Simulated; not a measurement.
# Ge2Ru2Cs, a composed functional: a self-consistent calculation at fixed positions

Program: an electronic-structure code (development build), plane waves with its own PAW datasets. The cell is a known structure type with other elements put in, at an estimated volume. It was generated, and needn't be a real material.

## Input

Lengths are in Å, energies in eV and positions fractional. Keys for the starting density, mixing and convergence are left out.

```yaml
crystal:
  lattice:
    - [0.0, 4.438536, 0.0]
    - [4.438536, 0.0, 0.0]
    - [2.219268, 2.219268, -5.540086]
  atoms:
    - { symbol: Ge, position: [0.38, 0.38, 0.24] }
    - { symbol: Ge, position: [0.62, 0.62, 0.76] }
    - { symbol: Ru, position: [0.75, 0.25, 0.5] }
    - { symbol: Ru, position: [0.25, 0.75, 0.5] }
    - { symbol: Cs, position: [0.0, 0.0, 0.0] }
kpoints:
  mp_grid: { grid: [5, 5, 3], shift: [0.5, 0.5, 0.0] }
magnetization:
  spin_polarized: false
scf:
  occupations: { method: fermi_dirac, width: 0.1494 }
  lower_state_search: "off"
hamiltonian:
  pseudopotentials: { kind: paw }
  xc: { exchange: r2scan, correlation: pbesol }
basis:
  ecutwfc: 500
```

## Result

- Free energy: -26107.6578 eV per cell, -5221.5316 eV per atom (its zero depends on the PAW datasets)
- Energy extrapolated to zero smearing: -26107.5088 eV per cell
- Valence electrons: 69
- k-points at the start of the run: 24
- Spin: not polarised

Electrons near each atom are the smooth valence density's integral over a sphere (radii in Å: Ge 1.40, Ru 1.40, Cs 1.40). The spheres may overlap, only waves up to 11 Å⁻¹ are summed, and the values aren't ionic charges.

| Atom | Electrons |
|---|---|
| Ge 1 | 13.02 |
| Ge 2 | 13.02 |
| Ru 3 | 14.89 |
| Ru 4 | 14.89 |
| Cs 5 | 6.78 |

Long-wave Fourier components of the smooth valence density, as its integral over the cell times exp(-iG·r), in electrons:

| h k l | d, Å | Re | Im |
|---|---|---|---|
| 0 0 1 | 5.540 | -19.6 | 0.00 |
| 0 1 0 | 4.120 | -11.5 | 0.00 |
| 0 1 1 | 4.120 | -11.5 | 0.00 |
| 1 0 0 | 4.120 | -11.5 | 0.00 |
| 1 0 1 | 4.120 | -11.5 | 0.00 |
| 1 1 1 | 3.139 | 2.95 | 0.00 |
| 1 -1 0 | 3.139 | 2.95 | 0.00 |
| 0 1 2 | 2.839 | 14.6 | 0.00 |
| 0 1 -1 | 2.839 | 14.6 | 0.00 |
| 1 0 2 | 2.839 | 14.6 | 0.00 |
| 1 0 -1 | 2.839 | 14.6 | 0.00 |
| 0 0 2 | 2.770 | 1.90 | 0.00 |
| 1 1 0 | 2.731 | 21.1 | 0.00 |
| 1 1 2 | 2.731 | 21.1 | 0.00 |

This state isn't known to be the ground state.
